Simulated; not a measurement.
# EuF3Rb, PBE +U: a self-consistent calculation at fixed positions

Program: an electronic-structure code (development build), plane waves with its own PAW datasets. The cell is a known structure type with other elements put in, at an estimated volume. It was generated, and needn't be a real material.

## Input

Lengths are in Å, energies in eV and positions fractional. Keys for the starting density, mixing and convergence are left out.

```yaml
crystal:
  lattice:
    - [5.04473268, 0.0, 0.0]
    - [0.0, 5.04473268, 0.0]
    - [0.0, 0.0, 5.04473268]
  atoms:
    - { symbol: Eu, position: [0.0, 0.0, 0.0], spin: 7.0 }
    - { symbol: F, position: [0.5, 0.0, 0.0] }
    - { symbol: F, position: [0.0, 0.5, 0.0] }
    - { symbol: F, position: [0.0, 0.0, 0.5] }
    - { symbol: Rb, position: [0.5, 0.5, 0.5] }
kpoints:
  mp_grid: { grid: [4, 4, 4], shift: [0.5, 0.5, 0.5] }
magnetization:
  spin_polarized: true
scf:
  occupations: { method: fermi_dirac, width: 0.0315 }
hamiltonian:
  pseudopotentials: { kind: paw }
  xc: pbe
  hubbard:
    projectors: all-electron-ortho-atomic
    sites: [{ species: Eu, l: f, u_eff: 6.87 }]
basis:
  ecutwfc: 420
```

## Result

- Free energy: -14466.5839 eV per cell, -2893.3168 eV per atom (its zero depends on the PAW datasets)
- Energy extrapolated to zero smearing: -14466.5839 eV per cell
- Valence electrons: 47
- k-points at the start of the run: 4
- Spin: collinear
- Total spin moment of the cell: about 7.0 μB

Electrons near each atom are the smooth valence density's integral over a sphere (radii in Å: Eu 1.40, F 0.96, Rb 1.40). The spheres may overlap, only waves up to 11 Å⁻¹ are summed, and the values aren't ionic charges. The spin moments are the program's own, from other spheres that don't overlap.

| Atom | Electrons | Spin moment, μB |
|---|---|---|
| Eu 1 | 14.82 | 6.79 |
| F 2 | 6.67 | -0.01 |
| F 3 | 6.67 | -0.01 |
| F 4 | 6.67 | -0.01 |
| Rb 5 | 7.41 | 0.00 |

Eigenvalues of the Hubbard occupation matrices (spin up; spin down):

- Eu 1 4f: 1.00 1.00 1.00 1.00 1.00 1.00 1.00; 0.00 0.00 0.00 0.00 0.00 0.00 0.00

Long-wave Fourier components of the smooth valence density, as its integral over the cell times exp(-iG·r), in electrons:

| h k l | d, Å | Re | Im |
|---|---|---|---|
| 0 0 1 | 5.045 | 13.6 | 0.00 |
| 0 1 0 | 5.045 | 13.6 | 0.00 |
| 1 0 0 | 5.045 | 13.6 | 0.00 |
| 0 1 1 | 3.567 | 10.2 | 0.00 |
| 0 1 -1 | 3.567 | 10.2 | 0.00 |
| 1 0 1 | 3.567 | 10.2 | 0.00 |
| 1 0 -1 | 3.567 | 10.2 | 0.00 |
| 1 1 0 | 3.567 | 10.2 | 0.00 |
| 1 -1 0 | 3.567 | 10.2 | 0.00 |
| 1 1 1 | 2.913 | -10.8 | 0.00 |
| 1 1 -1 | 2.913 | -10.8 | 0.00 |
| 1 -1 1 | 2.913 | -10.8 | 0.00 |
| 1 -1 -1 | 2.913 | -10.8 | 0.00 |
| 0 0 2 | 2.522 | 26.5 | 0.00 |

This state isn't known to be the ground state.
